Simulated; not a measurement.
# Sc2Ru4, a composed functional: a self-consistent calculation at fixed positions

Program: an electronic-structure code (development build), plane waves with its own PAW datasets. The cell is a known structure type with other elements put in, then strained and with its atoms displaced. It was generated, and needn't be a real material.

## Input

Lengths are in Å, energies in eV and positions fractional. Keys for the starting density, mixing and convergence are left out.

```yaml
crystal:
  lattice:
    - [0.03317, 3.584989, 3.504672]
    - [3.490338, 0.040666, 3.497176]
    - [3.52947, 3.616625, 0.001533]
  atoms:
    - { symbol: Sc, position: [0.014786, 0.996237, 0.01955] }
    - { symbol: Sc, position: [0.330602, 0.282285, 0.182761] }
    - { symbol: Ru, position: [0.600585, 0.633349, 0.663902], spin: 2.0 }
    - { symbol: Ru, position: [0.129416, 0.656174, 0.609512], spin: 2.0 }
    - { symbol: Ru, position: [0.621145, 0.599293, 0.109128], spin: 2.0 }
    - { symbol: Ru, position: [0.677074, 0.088654, 0.618845], spin: 2.0 }
kpoints:
  mp_grid: { grid: [3, 3, 3], shift: [0, 0, 0] }
magnetization:
  spin_polarized: true
scf:
  occupations: { method: fermi_dirac }
hamiltonian:
  pseudopotentials: { kind: paw }
  xc:
    exchange: hjs_pbesol
    correlation: pbesol
    exx: { coeff: 0.323, omega: 0.285 }
basis:
  ecutwfc: 420
```

## Result

The hybrid ran on the mesh above. Its free energy and density were then corrected to a 5×5×5 mesh, by adding the change that a PBEsol run showed between the two meshes.

- Free energy: -27604.1281 eV per cell, -4600.6880 eV per atom (its zero depends on the PAW datasets)
- Valence electrons: 86
- k-points at the start of the run: 14
- Spin: collinear
- Total spin moment of the cell: about 0.6 μB

Electrons near each atom are the smooth valence density's integral over a sphere (radii in Å: Sc 1.40, Ru 1.40). The spheres may overlap, only waves up to 11 Å⁻¹ are summed, and the values aren't ionic charges. The spin moments are the program's own, from other spheres that don't overlap.

| Atom | Electrons | Spin moment, μB |
|---|---|---|
| Sc 1 | 9.80 | -0.04 |
| Sc 2 | 9.98 | -0.04 |
| Ru 3 | 16.01 | 0.20 |
| Ru 4 | 15.90 | 0.14 |
| Ru 5 | 16.00 | 0.16 |
| Ru 6 | 15.95 | 0.17 |

Long-wave Fourier components of the smooth valence density, as its integral over the cell times exp(-iG·r), in electrons:

| h k l | d, Å | Re | Im |
|---|---|---|---|
| 1 1 1 | 4.098 | -4.67 | -12.7 |
| 0 0 1 | 4.096 | -3.95 | 10.4 |
| 1 0 0 | 4.047 | -11.5 | 9.78 |
| 0 1 0 | 4.036 | -8.02 | 12.0 |
| 1 0 1 | 3.580 | -6.54 | -0.55 |
| 1 1 0 | 3.500 | 8.38 | 4.04 |
| 0 1 1 | 3.493 | -9.94 | -2.47 |
| 1 1 2 | 2.526 | 11.3 | -1.32 |
| 2 1 1 | 2.506 | 7.81 | -4.71 |
| 0 1 -1 | 2.499 | 9.04 | -5.14 |
| 1 -1 0 | 2.475 | 11.1 | 1.22 |
| 1 0 -1 | 2.474 | 7.12 | -2.23 |
| 1 2 1 | 2.470 | 8.70 | -2.26 |
| 2 1 2 | 2.163 | 13.6 | -12.9 |

This state isn't known to be the ground state.
